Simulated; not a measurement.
# As6Sr2, a composed functional: a self-consistent calculation at fixed positions

Program: an electronic-structure code (development build), plane waves with its own PAW datasets. The cell is a known structure type with other elements put in, then strained and with its atoms displaced. It was generated, and needn't be a real material.

## Input

Lengths are in Å, energies in eV and positions fractional. Keys for the starting density, mixing and convergence are left out.

```yaml
crystal:
  lattice:
    - [4.764657, 3.674674, -0.17565]
    - [4.792513, -3.709834, 0.00859]
    - [2.447293, 0.123308, -5.399991]
  atoms:
    - { symbol: As, position: [0.0149, 0.01385, 0.68357] }
    - { symbol: As, position: [0.987777, 0.984533, 0.293772] }
    - { symbol: Sr, position: [0.331097, 0.354125, 0.837346] }
    - { symbol: Sr, position: [0.664237, 0.663115, 0.159565] }
    - { symbol: As, position: [0.396349, 0.878971, 0.671896] }
    - { symbol: As, position: [0.107418, 0.586154, 0.331975] }
    - { symbol: As, position: [0.62661, 0.103879, 0.314175] }
    - { symbol: As, position: [0.88504, 0.396613, 0.683013] }
kpoints:
  mp_grid: { grid: [2, 2, 3], shift: [0, 0, 0] }
magnetization:
  spin_polarized: false
scf:
  occupations: { method: gaussian, width: 0.0196 }
hamiltonian:
  pseudopotentials: { kind: paw }
  xc: { exchange: pbe, correlation: pbe, exx: { coeff: 0.313 } }
basis:
  ecutwfc: 420
```

## Result

The hybrid ran on the mesh above. Its free energy and density were then corrected to a 3×3×4 mesh, by adding the change that a PBE run showed between the two meshes.

- Free energy: -36242.7303 eV per cell, -4530.3413 eV per atom (its zero depends on the PAW datasets)
- Valence electrons: 110
- k-points at the start of the run: 8
- Spin: not polarised

Electrons near each atom are the smooth valence density's integral over a sphere (radii in Å: As 1.40, Sr 1.40). The spheres may overlap, only waves up to 11 Å⁻¹ are summed, and the values aren't ionic charges.

| Atom | Electrons |
|---|---|
| As 1 | 14.46 |
| As 2 | 14.59 |
| Sr 3 | 8.02 |
| Sr 4 | 8.02 |
| As 5 | 14.43 |
| As 6 | 14.50 |
| As 7 | 14.61 |
| As 8 | 14.54 |

Long-wave Fourier components of the smooth valence density, as the integral over the cell of the density times exp(-iG·r), in electrons:

| h k l | d, Å | Re | Im |
|---|---|---|---|
| 0 1 0 | 5.687 | 15.8 | 0.50 |
| 1 0 0 | 5.534 | 19.0 | 1.57 |
| 0 0 1 | 5.351 | -23.8 | -0.50 |
| 1 0 1 | 4.638 | 0.12 | -0.35 |
| 0 1 1 | 4.482 | -1.62 | -2.75 |
| 1 1 1 | 4.410 | 30.3 | 1.46 |
| 1 1 0 | 4.317 | 8.32 | -0.30 |
| 1 -1 0 | 3.689 | -11.2 | 4.04 |
| 0 1 -1 | 3.494 | -17.1 | 1.06 |
| 1 0 -1 | 3.358 | -20.1 | 1.71 |
| 1 -1 1 | 3.110 | 17.7 | -1.68 |
| 1 -1 -1 | 2.969 | 14.2 | -0.44 |
| 1 2 1 | 2.908 | 0.46 | -0.99 |
| 2 1 1 | 2.906 | 5.51 | 0.95 |

This state isn't known to be the ground state.
